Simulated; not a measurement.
# Sc2Si2Nd2, PBE: a self-consistent calculation at fixed positions

Program: an electronic-structure code (development build), plane waves with its own PAW datasets. The cell is a known structure type with other elements put in, then strained and with its atoms displaced. It was generated, and needn't be a real material.

## Input

Lengths are in Å, energies in eV and positions fractional. Keys for the starting density, mixing and convergence are left out.

```yaml
crystal:
  lattice:
    - [5.8e-05, 4.354894, -0.01533]
    - [4.350575, 5.8e-05, -0.103516]
    - [2.364589, 2.205505, -7.896173]
  atoms:
    - { symbol: Sc, position: [0.518973, 0.983118, 0.011845] }
    - { symbol: Sc, position: [0.032715, 0.518406, 0.993623] }
    - { symbol: Si, position: [0.129711, 0.094096, 0.770002] }
    - { symbol: Si, position: [0.879732, 0.866635, 0.229487] }
    - { symbol: Nd, position: [0.305043, 0.333706, 0.341321] }
    - { symbol: Nd, position: [0.653758, 0.661766, 0.643758] }
kpoints:
  mp_grid: { grid: [4, 4, 3], shift: [0.5, 0.5, 0.0] }
magnetization:
  spin_polarized: false
scf:
  occupations: { method: fermi_dirac }
  lower_state_search: "off"
hamiltonian:
  pseudopotentials: { kind: paw }
  xc: pbe
basis:
  ecutwfc: 420
```

## Result

- Free energy: -20205.1467 eV per cell, -3367.5244 eV per atom (its zero depends on the PAW datasets)
- Energy extrapolated to zero smearing: -20204.4588 eV per cell
- Valence electrons: 58
- k-points at the start of the run: 24
- Spin: not polarised

Electrons near each atom are the smooth valence density's integral over a sphere (radii in Å: Sc 1.40, Si 1.40, Nd 1.40). The spheres may overlap, only waves up to 11 Å⁻¹ are summed, and the values aren't ionic charges.

| Atom | Electrons |
|---|---|
| Sc 1 | 9.62 |
| Sc 2 | 9.63 |
| Si 3 | 3.30 |
| Si 4 | 3.34 |
| Nd 5 | 11.50 |
| Nd 6 | 11.48 |

Long-wave Fourier components of the smooth valence density, as its integral over the cell times exp(-iG·r), in electrons:

| h k l | d, Å | Re | Im |
|---|---|---|---|
| 0 0 1 | 7.830 | 6.53 | -1.02 |
| 0 1 1 | 4.241 | -4.03 | 0.88 |
| 1 0 1 | 4.203 | -4.73 | -1.33 |
| 1 0 0 | 4.188 | -5.35 | -1.87 |
| 0 1 0 | 4.138 | -6.12 | 2.08 |
| 0 0 2 | 3.915 | 5.74 | -1.07 |
| 0 1 2 | 3.422 | 12.9 | 1.33 |
| 1 0 2 | 3.356 | 13.0 | 4.33 |
| 1 0 -1 | 3.332 | 12.5 | -0.08 |
| 0 1 -1 | 3.264 | 12.8 | 1.61 |
| 1 -1 0 | 3.077 | 3.04 | 3.16 |
| 1 1 1 | 3.076 | 3.01 | 5.12 |
| 1 1 2 | 2.902 | -19.2 | 0.65 |
| 1 -1 -1 | 2.892 | -19.8 | 1.17 |

This state isn't known to be the ground state.
